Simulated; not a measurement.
# As3PMn2, PBE +U: a self-consistent calculation at fixed positions

Program: an electronic-structure code (development build), plane waves with its own PAW datasets. The cell is a crystal's, with a point defect. It was generated, and needn't be a real material.

## Input

Lengths are in Å, energies in eV and positions fractional. Keys for the starting density, mixing and convergence are left out.

```yaml
crystal:
  lattice:
    - [3.610693, -0.009444, -0.001033]
    - [-0.009444, 3.654161, -0.028916]
    - [-0.002116, -0.059224, 7.487248]
  atoms:
    - { symbol: As, position: [0.061295, 0.496829, 0.30592] }
    - { symbol: As, position: [0.507692, 0.993696, 0.682948] }
    - { symbol: As, position: [0.005776, 0.024354, 0.999998] }
    - { symbol: P, position: [0.499848, 0.469636, 0.999173] }
    - { symbol: Mn, position: [0.004892, 0.501131, 0.744728], spin: 4.5 }
    - { symbol: Mn, position: [0.493001, 0.936086, 0.257707], spin: 4.5 }
kpoints:
  mp_grid: { grid: [5, 5, 3], shift: [0.0, 0.5, 0.5] }
magnetization:
  spin_polarized: true
scf:
  occupations: { method: methfessel_paxton, width: 0.024 }
  lower_state_search: "off"
hamiltonian:
  pseudopotentials: { kind: paw }
  xc: pbe
  hubbard: { projectors: atomic, sites: [{ species: Mn, l: d, u_eff: 4.29 }] }
total_charge: -1
basis:
  ecutwfc: 420
```

## Result

- Free energy: -23101.5416 eV per cell, -3850.2569 eV per atom (its zero depends on the PAW datasets)
- Energy extrapolated to zero smearing: -23101.5416 eV per cell
- Valence electrons: 81
- k-points at the start of the run: 38
- Spin: collinear
- Total spin moment of the cell: about 7.2 μB

Electrons near each atom are the smooth valence density's integral over a sphere (radii in Å: As 1.40, P 1.39, Mn 1.40). The spheres may overlap, only waves up to 11 Å⁻¹ are summed, and the values aren't ionic charges. The spin moments are the program's own, from other spheres that don't overlap.

| Atom | Electrons | Spin moment, μB |
|---|---|---|
| As 1 | 14.34 | -0.12 |
| As 2 | 14.24 | -0.17 |
| As 3 | 14.47 | -0.11 |
| P 4 | 4.89 | -0.13 |
| Mn 5 | 14.44 | 3.91 |
| Mn 6 | 14.58 | 3.60 |

Long-wave Fourier components of the smooth valence density, as its integral over the cell times exp(-iG·r), in electrons:

| h k l | d, Å | Re | Im |
|---|---|---|---|
| 0 0 1 | 7.487 | 6.47 | -0.34 |
| 0 0 2 | 3.743 | -25.5 | -0.76 |
| 0 1 0 | 3.654 | 7.73 | 2.67 |
| 1 0 0 | 3.611 | 7.87 | -4.96 |
| 0 1 -1 | 3.304 | 3.96 | -1.12 |
| 0 1 1 | 3.263 | 11.2 | -3.49 |
| 1 0 -1 | 3.253 | 14.0 | -1.96 |
| 1 0 1 | 3.251 | 5.20 | 3.60 |
| 0 1 -2 | 2.636 | 9.43 | 5.85 |
| 1 0 -2 | 2.600 | 4.83 | -8.03 |
| 1 0 2 | 2.598 | 10.0 | 13.5 |
| 0 1 2 | 2.594 | 9.46 | -16.8 |
| 1 -1 0 | 2.575 | -25.2 | 8.65 |
| 1 1 0 | 2.562 | -25.0 | -1.91 |

This state isn't known to be the ground state.
